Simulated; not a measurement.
# As2I6, PBE: a self-consistent calculation at fixed positions

Program: an electronic-structure code (development build), plane waves with its own PAW datasets. The cell is strained, with displaced atoms. It was generated, and needn't be a real material.

## Input

Lengths are in Å, energies in eV and positions fractional. Keys for the starting density, mixing and convergence are left out.

```yaml
crystal:
  lattice:
    - [3.583464, 5.949573, 0.034908]
    - [-3.769114, 6.056758, 0.132168]
    - [-0.034531, -3.906487, 6.891284]
  atoms:
    - { symbol: As, position: [0.190801, 0.173369, 0.577828] }
    - { symbol: As, position: [0.814221, 0.801912, 0.39939] }
    - { symbol: I, position: [0.410765, 0.048801, 0.260693] }
    - { symbol: I, position: [0.727822, 0.445077, 0.244297] }
    - { symbol: I, position: [0.074579, 0.745338, 0.270064] }
    - { symbol: I, position: [0.56128, 0.938881, 0.739753] }
    - { symbol: I, position: [0.256517, 0.55013, 0.751666] }
    - { symbol: I, position: [0.943728, 0.283381, 0.750021] }
kpoints:
  mp_grid: { grid: [3, 3, 3], shift: [0.5, 0.5, 0.0] }
magnetization:
  spin_polarized: false
scf:
  occupations: { method: fermi_dirac }
  lower_state_search: "off"
hamiltonian:
  pseudopotentials: { kind: paw }
  xc: pbe
basis:
  ecutwfc: 420
```

## Result

- Free energy: -54788.8798 eV per cell, -6848.6100 eV per atom (its zero depends on the PAW datasets)
- Energy extrapolated to zero smearing: -54788.8798 eV per cell
- Valence electrons: 132
- k-points at the start of the run: 14
- Spin: not polarised

Electrons near each atom are the smooth valence density's integral over a sphere (radii in Å: As 1.40, I 1.40). The spheres may overlap, only waves up to 11 Å⁻¹ are summed, and the values aren't ionic charges.

| Atom | Electrons |
|---|---|
| As 1 | 14.19 |
| As 2 | 14.20 |
| I 3 | 15.11 |
| I 4 | 15.09 |
| I 5 | 15.25 |
| I 6 | 15.13 |
| I 7 | 15.08 |
| I 8 | 15.23 |

Long-wave Fourier components of the smooth valence density, as its integral over the cell times exp(-iG·r), in electrons:

| h k l | d, Å | Re | Im |
|---|---|---|---|
| 0 0 1 | 6.943 | -26.2 | -1.43 |
| 0 1 0 | 6.138 | 6.69 | 1.73 |
| 1 0 0 | 5.916 | 8.03 | -4.10 |
| 1 1 -1 | 5.724 | 9.86 | 4.35 |
| 1 0 -1 | 5.338 | -24.9 | 2.05 |
| 0 1 -1 | 5.334 | -32.3 | 0.95 |
| 1 1 0 | 5.261 | -26.1 | -5.08 |
| 0 1 1 | 4.102 | 9.62 | -3.93 |
| 1 0 1 | 3.967 | 7.53 | 2.21 |
| 1 1 -2 | 3.881 | 18.0 | 2.19 |
| 1 -1 0 | 3.674 | -11.3 | -3.41 |
| 1 2 -1 | 3.557 | -1.56 | 0.17 |
| 0 0 2 | 3.472 | -57.7 | 3.62 |
| 2 1 -1 | 3.470 | -20.8 | -1.95 |

This state isn't known to be the ground state.
